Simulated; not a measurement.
# Se2Ho2, PBE: a self-consistent calculation at fixed positions

Program: an electronic-structure code (development build), plane waves with its own PAW datasets. The cell is a known structure type with other elements put in, at an estimated volume. It was generated, and needn't be a real material.

## Input

Lengths are in Å, energies in eV and positions fractional. Keys for the starting density, mixing and convergence are left out.

```yaml
crystal:
  lattice:
    - [2.81392214, 2.81392214, 5.62784427]
    - [5.62784427, 2.81392214, 2.81392214]
    - [2.81392214, 5.62784427, 2.81392214]
  atoms:
    - { symbol: Se, position: [0.25, 0.25, 0.25], spin: 0.0 }
    - { symbol: Se, position: [0.75, 0.75, 0.75], spin: 0.0 }
    - { symbol: Ho, position: [0.0, 0.0, 0.0], spin: 4.0 }
    - { symbol: Ho, position: [0.5, 0.5, 0.5], spin: -4.0 }
kpoints:
  mp_grid: { grid: [5, 5, 5], shift: [0.0, 0.0, 0.0] }
magnetization:
  spin_polarized: true
scf:
  occupations: { method: tetrahedron }
hamiltonian:
  pseudopotentials: { kind: paw }
  xc: pbe
basis:
  ecutwfc: 420
```

## Result

- Free energy: -33584.2446 eV per cell, -8396.0611 eV per atom (its zero depends on the PAW datasets)
- Valence electrons: 74
- k-points at the start of the run: 63 (the crystal's symmetry wasn't imposed)
- Spin: collinear
- Total spin moment of the cell: about 0.0 μB

Electrons near each atom are the smooth valence density's integral over a sphere (radii in Å: Se 1.40, Ho 1.40). The spheres may overlap, only waves up to 11 Å⁻¹ are summed, and the values aren't ionic charges. The spin moments are the program's own, from other spheres that don't overlap.

| Atom | Electrons | Spin moment, μB |
|---|---|---|
| Se 1 | 15.27 | 0.00 |
| Se 2 | 15.27 | 0.00 |
| Ho 3 | 19.03 | 3.39 |
| Ho 4 | 19.03 | -3.39 |

Long-wave Fourier components of the smooth valence density, as its integral over the cell times exp(-iG·r), in electrons:

| h k l | d, Å | Re | Im |
|---|---|---|---|
| 2 2 2 | 3.249 | 5.60 | 0.00 |
| 1 0 1 | 3.249 | 5.60 | 0.00 |
| 0 1 1 | 3.249 | 5.60 | 0.00 |
| 1 1 0 | 3.249 | 5.60 | 0.00 |
| 1 1 2 | 2.814 | 46.9 | 0.00 |
| 2 1 1 | 2.814 | 46.9 | 0.00 |
| 1 2 1 | 2.814 | 46.9 | 0.00 |
| 3 2 3 | 1.990 | 34.1 | 0.00 |
| 2 3 3 | 1.990 | 34.1 | 0.00 |
| 3 3 2 | 1.990 | 34.1 | 0.00 |
| 0 1 -1 | 1.990 | 34.1 | 0.00 |
| 1 0 -1 | 1.990 | 34.1 | 0.00 |
| 1 -1 0 | 1.990 | 34.1 | 0.00 |
| 3 3 4 | 1.697 | 2.06 | 0.00 |

This state isn't known to be the ground state. An open f shell has many self-consistent states, and a run often ends in a higher one.
